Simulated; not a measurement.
# Ta2Al2O8, PBE: a self-consistent calculation at fixed positions

Program: an electronic-structure code (development build), plane waves with its own PAW datasets. The cell is strained, with displaced atoms. It was generated, and needn't be a real material.

## Input

Lengths are in Å, energies in eV and positions fractional. Keys for the starting density, mixing and convergence are left out.

```yaml
crystal:
  lattice:
    - [-0.048997, 3.808679, 0.044412]
    - [6.123201, -1.983071, -0.042088]
    - [1.995232, -0.097742, -5.965413]
  atoms:
    - { symbol: Ta, position: [0.104162, 0.209572, 0.784223] }
    - { symbol: Ta, position: [0.887203, 0.786462, 0.226704] }
    - { symbol: Al, position: [0.189433, 0.393392, 0.175176] }
    - { symbol: Al, position: [0.817038, 0.601826, 0.816864] }
    - { symbol: O, position: [0.131151, 0.277076, 0.476936] }
    - { symbol: O, position: [0.847602, 0.714564, 0.527882] }
    - { symbol: O, position: [0.254279, 0.526288, 0.864883] }
    - { symbol: O, position: [0.742731, 0.473368, 0.141318] }
    - { symbol: O, position: [0.053755, 0.121182, 0.131172] }
    - { symbol: O, position: [0.944263, 0.88687, 0.851805] }
    - { symbol: O, position: [0.641534, 0.277331, 0.804941] }
    - { symbol: O, position: [0.357392, 0.719399, 0.198892] }
kpoints:
  mp_grid: { grid: [5, 3, 3], shift: [0.0, 0.0, 0.5] }
magnetization:
  spin_polarized: false
scf:
  occupations: { method: fermi_dirac }
  lower_state_search: "off"
hamiltonian:
  pseudopotentials: { kind: paw }
  xc: pbe
basis:
  ecutwfc: 420
```

## Result

- Free energy: -25493.6359 eV per cell, -2124.4697 eV per atom (its zero depends on the PAW datasets)
- Energy extrapolated to zero smearing: -25493.6359 eV per cell
- Valence electrons: 80
- k-points at the start of the run: 23
- Spin: not polarised

Electrons near each atom are the smooth valence density's integral over a sphere (radii in Å: Ta 1.40, Al 1.40, O 0.95). The spheres may overlap, only waves up to 11 Å⁻¹ are summed, and the values aren't ionic charges.

| Atom | Electrons |
|---|---|
| Ta 1 | 12.18 |
| Ta 2 | 12.05 |
| Al 3 | 4.11 |
| Al 4 | 4.11 |
| O 5 | 5.82 |
| O 6 | 5.88 |
| O 7 | 5.89 |
| O 8 | 5.85 |
| O 9 | 5.91 |
| O 10 | 5.87 |
| O 11 | 5.88 |
| O 12 | 5.86 |

Long-wave Fourier components of the smooth valence density, as its integral over the cell times exp(-iG·r), in electrons:

| h k l | d, Å | Re | Im |
|---|---|---|---|
| 0 0 1 | 5.958 | 12.3 | 0.32 |
| 0 1 0 | 5.777 | -4.95 | -0.33 |
| 0 1 1 | 5.028 | 17.5 | -0.34 |
| 1 -1 0 | 3.634 | 20.5 | 0.78 |
| 0 1 -1 | 3.610 | -15.3 | -1.61 |
| 1 0 0 | 3.598 | 21.5 | 0.75 |
| 1 -1 -1 | 3.288 | 2.64 | 0.25 |
| 1 0 1 | 3.191 | 4.06 | -0.24 |
| 0 1 2 | 3.079 | 2.29 | -0.81 |
| 0 2 1 | 3.003 | 9.17 | 0.15 |
| 1 0 -1 | 2.979 | -4.33 | -1.30 |
| 0 0 2 | 2.979 | -13.8 | 0.59 |
| 1 -1 1 | 2.945 | -4.61 | 0.66 |
| 0 2 0 | 2.888 | -17.9 | -0.90 |

This state isn't known to be the ground state.
